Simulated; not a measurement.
# O6Au4, LDA: a self-consistent calculation at fixed positions

Program: an electronic-structure code (development build), plane waves with its own PAW datasets. The cell is a slab in vacuum. It was generated, and needn't be a real material.

## Input

Lengths are in Å, energies in eV and positions fractional. Keys for the starting density, mixing and convergence are left out.

```yaml
crystal:
  lattice:
    - [3.837173, 0.0, 0.0]
    - [-2.0518, -6.632411, 0.0]
    - [0.0, 0.0, 18.63574524]
  atoms:
    - { symbol: O, position: [0.0259, 0.008596, 0.46979209] }
    - { symbol: O, position: [0.940792, 0.507573, 0.61597274] }
    - { symbol: O, position: [0.310652, 0.186005, 0.60498857] }
    - { symbol: O, position: [0.599255, 0.864745, 0.59969171] }
    - { symbol: O, position: [0.75958, 0.357764, 0.47074082] }
    - { symbol: O, position: [0.327094, 0.671327, 0.45839876] }
    - { symbol: Au, position: [0.56985, 0.922444, 0.38402726] }
    - { symbol: Au, position: [0.641662, 0.085058, 0.53862757] }
    - { symbol: Au, position: [0.641125, 0.628259, 0.52974183] }
    - { symbol: Au, position: [0.083075, 0.407955, 0.38613433] }
kpoints:
  mp_grid: { grid: [5, 3, 1], shift: [0.5, 0.0, 0.0] }
magnetization:
  spin_polarized: false
scf:
  occupations: { method: fermi_dirac }
hamiltonian:
  pseudopotentials: { kind: paw }
  xc: lda
basis:
  ecutwfc: 420
```

## Result

- Free energy: -54764.1506 eV per cell, -5476.4151 eV per atom (its zero depends on the PAW datasets)
- Energy extrapolated to zero smearing: -54763.9227 eV per cell
- Valence electrons: 112
- k-points at the start of the run: 8
- Spin: not polarised

Electrons near each atom are the smooth valence density's integral over a sphere (radii in Å: O 0.95, Au 1.40). The spheres may overlap, only waves up to 11 Å⁻¹ are summed, and the values aren't ionic charges.

| Atom | Electrons |
|---|---|
| O 1 | 5.35 |
| O 2 | 5.15 |
| O 3 | 5.26 |
| O 4 | 5.45 |
| O 5 | 5.47 |
| O 6 | 5.54 |
| Au 7 | 17.54 |
| Au 8 | 17.97 |
| Au 9 | 17.82 |
| Au 10 | 17.68 |

Long-wave Fourier components of the smooth valence density, as the integral over the cell of the density times exp(-iG·r), in electrons:

| h k l | d, Å | Re | Im |
|---|---|---|---|
| 0 0 1 | 18.636 | -96.0 | -9.24 |
| 0 0 2 | 9.318 | 56.7 | 10.9 |
| 0 1 0 | 6.632 | 3.36 | 1.82 |
| 0 1 1 | 6.248 | -3.11 | -1.57 |
| 0 1 -1 | 6.248 | -3.03 | -2.84 |
| 0 0 3 | 6.212 | -14.0 | -2.92 |
| 0 1 2 | 5.403 | 2.42 | 1.05 |
| 0 1 -2 | 5.403 | 2.07 | 5.20 |
| 0 0 4 | 4.659 | -13.5 | -9.91 |
| 0 1 3 | 4.534 | -1.40 | 0.25 |
| 0 1 -3 | 4.534 | -0.57 | -8.21 |
| 0 1 4 | 3.812 | 0.19 | -1.90 |
| 0 1 -4 | 3.812 | -1.21 | 10.3 |
| 0 0 5 | 3.727 | 18.4 | 20.1 |

This state isn't known to be the ground state.
